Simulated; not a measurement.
# As2Li2O6, PBE: a self-consistent calculation at fixed positions

Program: an electronic-structure code (development build), plane waves with its own PAW datasets. The cell is strained, with displaced atoms. It was generated, and needn't be a real material.

## Input

Lengths are in Å, energies in eV and positions fractional. Keys for the starting density, mixing and convergence are left out.

```yaml
crystal:
  lattice:
    - [2.390964, 4.289276, -0.068841]
    - [-2.428403, 4.310891, -0.152185]
    - [0.094587, -2.992438, 4.973161]
  atoms:
    - { symbol: As, position: [0.32178, 0.370044, 0.000579] }
    - { symbol: As, position: [0.666924, 0.633197, 0.97095] }
    - { symbol: Li, position: [0.152962, 0.151012, 0.407921] }
    - { symbol: Li, position: [0.850044, 0.872918, 0.596929] }
    - { symbol: O, position: [0.318076, 0.545499, 0.762757] }
    - { symbol: O, position: [0.924739, 0.289232, 0.736097] }
    - { symbol: O, position: [0.5445, 0.915506, 0.792336] }
    - { symbol: O, position: [0.738902, 0.447443, 0.26805] }
    - { symbol: O, position: [0.061481, 0.693662, 0.221032] }
    - { symbol: O, position: [0.399665, 0.062228, 0.221966] }
kpoints:
  mp_grid: { grid: [5, 5, 4], shift: [0.5, 0.5, 0.0] }
magnetization:
  spin_polarized: false
scf:
  occupations: { method: fermi_dirac }
  lower_state_search: "off"
hamiltonian:
  pseudopotentials: { kind: paw }
  xc: pbe
basis:
  ecutwfc: 420
```

## Result

- Free energy: -13524.2216 eV per cell, -1352.4222 eV per atom (its zero depends on the PAW datasets)
- Energy extrapolated to zero smearing: -13524.2216 eV per cell
- Valence electrons: 72
- k-points at the start of the run: 51
- Spin: not polarised

Electrons near each atom are the smooth valence density's integral over a sphere (radii in Å: As 1.40, Li 1.40, O 0.95). The spheres may overlap, only waves up to 11 Å⁻¹ are summed, and the values aren't ionic charges.

| Atom | Electrons |
|---|---|
| As 1 | 15.08 |
| As 2 | 15.76 |
| Li 3 | 3.93 |
| Li 4 | 3.05 |
| O 5 | 5.79 |
| O 6 | 5.71 |
| O 7 | 5.73 |
| O 8 | 5.58 |
| O 9 | 5.74 |
| O 10 | 5.61 |

Long-wave Fourier components of the smooth valence density, as the integral over the cell of the density times exp(-iG·r), in electrons:

| h k l | d, Å | Re | Im |
|---|---|---|---|
| 0 0 1 | 4.893 | 23.2 | 2.04 |
| 1 1 -1 | 4.181 | -10.2 | -0.46 |
| 1 0 0 | 4.032 | -10.5 | -1.15 |
| 0 1 0 | 3.994 | -16.1 | 0.14 |
| 0 1 -1 | 3.745 | -13.8 | 3.27 |
| 1 0 -1 | 3.631 | -11.1 | 1.24 |
| 1 1 0 | 3.627 | -11.5 | -3.29 |
| 1 1 -2 | 2.863 | -12.3 | 4.41 |
| 1 0 1 | 2.766 | -13.8 | -4.65 |
| 0 1 1 | 2.696 | -13.6 | 0.80 |
| 0 1 -2 | 2.473 | -6.71 | 2.25 |
| 1 2 -1 | 2.470 | 11.1 | -3.17 |
| 2 1 -1 | 2.454 | 6.95 | -0.23 |
| 0 0 2 | 2.446 | -3.84 | 3.02 |

This state isn't known to be the ground state.
